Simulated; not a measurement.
# Na2B2F8, a composed functional: a self-consistent calculation at fixed positions

Program: an electronic-structure code (development build), plane waves with its own PAW datasets. The cell is strained, with displaced atoms. It was generated, and needn't be a real material.

## Input

Lengths are in Å, energies in eV and positions fractional. Keys for the starting density, mixing and convergence are left out.

```yaml
crystal:
  lattice:
    - [3.428853, 3.17093, 0.015219]
    - [3.421206, -3.162581, -0.006714]
    - [-0.008449, -0.023788, -6.732711]
  atoms:
    - { symbol: Na, position: [0.655643, 0.351146, 0.754825] }
    - { symbol: Na, position: [0.322024, 0.649559, 0.250579] }
    - { symbol: B, position: [0.178477, 0.846798, 0.755839] }
    - { symbol: B, position: [0.830338, 0.172437, 0.251337] }
    - { symbol: F, position: [0.261216, 0.713879, 0.914365] }
    - { symbol: F, position: [0.728277, 0.271091, 0.433709] }
    - { symbol: F, position: [0.720937, 0.292839, 0.085312] }
    - { symbol: F, position: [0.303373, 0.708546, 0.573248] }
    - { symbol: F, position: [0.193855, 0.097556, 0.761599] }
    - { symbol: F, position: [0.784997, 0.840658, 0.263738] }
    - { symbol: F, position: [0.146364, 0.168241, 0.262996] }
    - { symbol: F, position: [0.877275, 0.78467, 0.74403] }
kpoints:
  mp_grid: { grid: [4, 4, 3], shift: [0.5, 0.0, 0.5] }
magnetization:
  spin_polarized: false
scf:
  occupations: { method: fermi_dirac }
  lower_state_search: "off"
hamiltonian:
  pseudopotentials: { kind: paw }
  xc: { exchange: { b88: 0.33, slater: 0.67 }, correlation: lda }
basis:
  ecutwfc: 420
```

## Result

- Free energy: -9690.1258 eV per cell, -807.5105 eV per atom (its zero depends on the PAW datasets)
- Energy extrapolated to zero smearing: -9690.1258 eV per cell
- Valence electrons: 80
- k-points at the start of the run: 24
- Spin: not polarised

Electrons near each atom are the smooth valence density's integral over a sphere (radii in Å: Na 1.40, B 1.15, F 0.96). The spheres may overlap, only waves up to 11 Å⁻¹ are summed, and the values aren't ionic charges.

| Atom | Electrons |
|---|---|
| Na 1 | 8.28 |
| Na 2 | 8.30 |
| B 3 | 7.68 |
| B 4 | 5.58 |
| F 5 | 6.95 |
| F 6 | 6.84 |
| F 7 | 6.87 |
| F 8 | 6.79 |
| F 9 | 7.02 |
| F 10 | 6.74 |
| F 11 | 6.78 |
| F 12 | 6.82 |

Long-wave Fourier components of the smooth valence density, as its integral over the cell times exp(-iG·r), in electrons:

| h k l | d, Å | Re | Im |
|---|---|---|---|
| 0 0 1 | 6.733 | -1.34 | 0.28 |
| 1 0 0 | 4.656 | 1.58 | -0.75 |
| 0 1 0 | 4.645 | 0.45 | 2.44 |
| 1 0 -1 | 3.842 | -3.03 | -1.30 |
| 0 1 1 | 3.829 | -5.27 | -0.47 |
| 1 0 1 | 3.817 | 4.48 | -0.65 |
| 0 1 -1 | 3.817 | 3.85 | -0.21 |
| 1 1 0 | 3.425 | 28.5 | -1.15 |
| 0 0 2 | 3.366 | -26.3 | 2.61 |
| 1 -1 0 | 3.167 | -6.91 | -3.18 |
| 1 1 -1 | 3.056 | -0.46 | -1.91 |
| 1 1 1 | 3.050 | 0.74 | 2.24 |
| 1 -1 -1 | 2.873 | -18.9 | -2.07 |
| 1 -1 1 | 2.858 | 17.6 | -3.21 |

This state isn't known to be the ground state.
